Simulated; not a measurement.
# SeH3, B3LYP: a self-consistent calculation at fixed positions

Program: an electronic-structure code (development build), plane waves with its own PAW datasets. The system is an isolated atom, molecule or cluster in a periodic box.

## Input

Lengths are in Å, energies in eV and positions fractional. Keys for the starting density, mixing and convergence are left out.

```yaml
crystal:
  lattice:
    - [13.186865, 0.0, 0.0]
    - [0.0, 12.627293, 0.0]
    - [0.0, 0.0, 12.83561]
  atoms:
    - { symbol: Se, position: [0.513908953, 0.52681902, 0.511456643] }
    - { symbol: H, position: [0.416258248, 0.565295475, 0.455116559] }
    - { symbol: H, position: [0.583741752, 0.49132282, 0.427649437] }
    - { symbol: H, position: [0.47810284, 0.434704525, 0.572350563] }
kpoints:
  mp_grid: { grid: [1, 1, 1], shift: [0, 0, 0] }
magnetization:
  spin_polarized: false
scf:
  occupations: { method: fermi_dirac }
hamiltonian:
  pseudopotentials: { kind: paw }
  xc: b3lyp
basis:
  ecutwfc: 420
```

## Result

- Free energy: -5523.7447 eV per cell, -1380.9362 eV per atom (its zero depends on the PAW datasets)
- Valence electrons: 19
- k-points at the start of the run: 1
- Spin: not polarised

Electrons near each atom are the smooth valence density's integral over a sphere (radii in Å: Se 1.40, H 0.66). The spheres may overlap, only waves up to 11 Å⁻¹ are summed, and the values aren't ionic charges.

| Atom | Electrons |
|---|---|
| Se 1 | 15.33 |
| H 2 | 0.64 |
| H 3 | 0.68 |
| H 4 | 0.68 |

Long-wave Fourier components of the smooth valence density, as its integral over the cell times exp(-iG·r), in electrons:

| h k l | d, Å | Re | Im |
|---|---|---|---|
| 1 0 0 | 13.187 | -18.1 | 1.22 |
| 0 0 1 | 12.836 | -18.1 | 0.85 |
| 0 1 0 | 12.627 | -18.0 | 2.58 |
| 1 0 1 | 9.198 | 17.4 | -2.09 |
| 1 0 -1 | 9.198 | 17.3 | -0.23 |
| 1 1 0 | 9.120 | 17.2 | -3.68 |
| 1 -1 0 | 9.120 | 17.2 | 1.23 |
| 0 1 1 | 9.002 | 17.3 | -3.34 |
| 0 1 -1 | 9.002 | 17.2 | -1.74 |
| 1 1 1 | 7.435 | -16.6 | 4.34 |
| 1 1 -1 | 7.435 | -16.4 | 2.83 |
| 1 -1 1 | 7.435 | -16.6 | -0.26 |
| 1 -1 -1 | 7.435 | -16.6 | -2.23 |
| 2 0 0 | 6.593 | 15.9 | -2.26 |

This state isn't known to be the ground state.
